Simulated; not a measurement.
# K2Zn2Sb2, a composed functional: a self-consistent calculation at fixed positions

Program: an electronic-structure code (development build), plane waves with its own PAW datasets. The cell matches entry 7221375 of the Crystallography Open Database, at 1.044 times its volume per atom.

## Input

Lengths are in Å, energies in eV and positions fractional. Keys for the starting density, mixing and convergence are left out.

```yaml
crystal:
  lattice:
    - [4.605576, 0.0, 0.0]
    - [-2.302788, 3.988551, 0.0]
    - [0.0, 0.0, 10.651663]
  atoms:
    - { symbol: K, position: [0.0, 0.0, 0.0] }
    - { symbol: K, position: [0.0, 0.0, 0.5] }
    - { symbol: Zn, position: [0.3333, 0.6667, 0.75] }
    - { symbol: Zn, position: [0.6666, 0.3333, 0.25] }
    - { symbol: Sb, position: [0.3333, 0.6667, 0.25] }
    - { symbol: Sb, position: [0.6666, 0.3333, 0.75] }
kpoints:
  mp_grid: { grid: [5, 5, 2], shift: [0.0, 0.0, 0.0] }
magnetization:
  spin_polarized: false
scf:
  occupations: { method: gaussian, width: 0.0582 }
  lower_state_search: "off"
hamiltonian:
  pseudopotentials: { kind: paw }
  xc:
    exchange: { pbe: { weight: 1.0, kappa: 0.841, mu: 0.2668 } }
    correlation: { pbe: { weight: 1.0, beta: 0.0749 } }
basis:
  ecutwfc: 420
```

## Result

- Free energy: -22820.9969 eV per cell, -3803.4995 eV per atom (its zero depends on the PAW datasets)
- Energy extrapolated to zero smearing: -22820.9969 eV per cell
- Valence electrons: 72
- k-points at the start of the run: 18
- Spin: not polarised

Electrons near each atom are the smooth valence density's integral over a sphere (radii in Å: K 1.40, Zn 1.40, Sb 1.40). The spheres may overlap, only waves up to 11 Å⁻¹ are summed, and the values aren't ionic charges.

| Atom | Electrons |
|---|---|
| K 1 | 7.84 |
| K 2 | 7.84 |
| Zn 3 | 11.19 |
| Zn 4 | 11.19 |
| Sb 5 | 13.22 |
| Sb 6 | 13.22 |

Long-wave Fourier components of the smooth valence density, as its integral over the cell times exp(-iG·r), in electrons:

| h k l | d, Å | Re | Im |
|---|---|---|---|
| 0 0 2 | 5.326 | -31.7 | 0.00 |
| 0 1 0 | 3.989 | -8.12 | 0.00 |
| 1 0 0 | 3.989 | -8.13 | -0.01 |
| 1 -1 0 | 3.989 | -8.13 | -0.01 |
| 0 1 1 | 3.735 | 2.02 | 0.00 |
| 0 1 -1 | 3.735 | -2.02 | 0.00 |
| 1 0 1 | 3.735 | -2.02 | 0.00 |
| 1 0 -1 | 3.735 | 2.02 | 0.00 |
| 1 -1 1 | 3.735 | 2.02 | 0.00 |
| 1 -1 -1 | 3.735 | -2.02 | 0.00 |
| 0 1 2 | 3.192 | 28.7 | 0.00 |
| 0 1 -2 | 3.192 | 28.7 | 0.00 |
| 1 0 2 | 3.192 | 28.7 | 0.01 |
| 1 0 -2 | 3.192 | 28.7 | 0.01 |

This state isn't known to be the ground state.
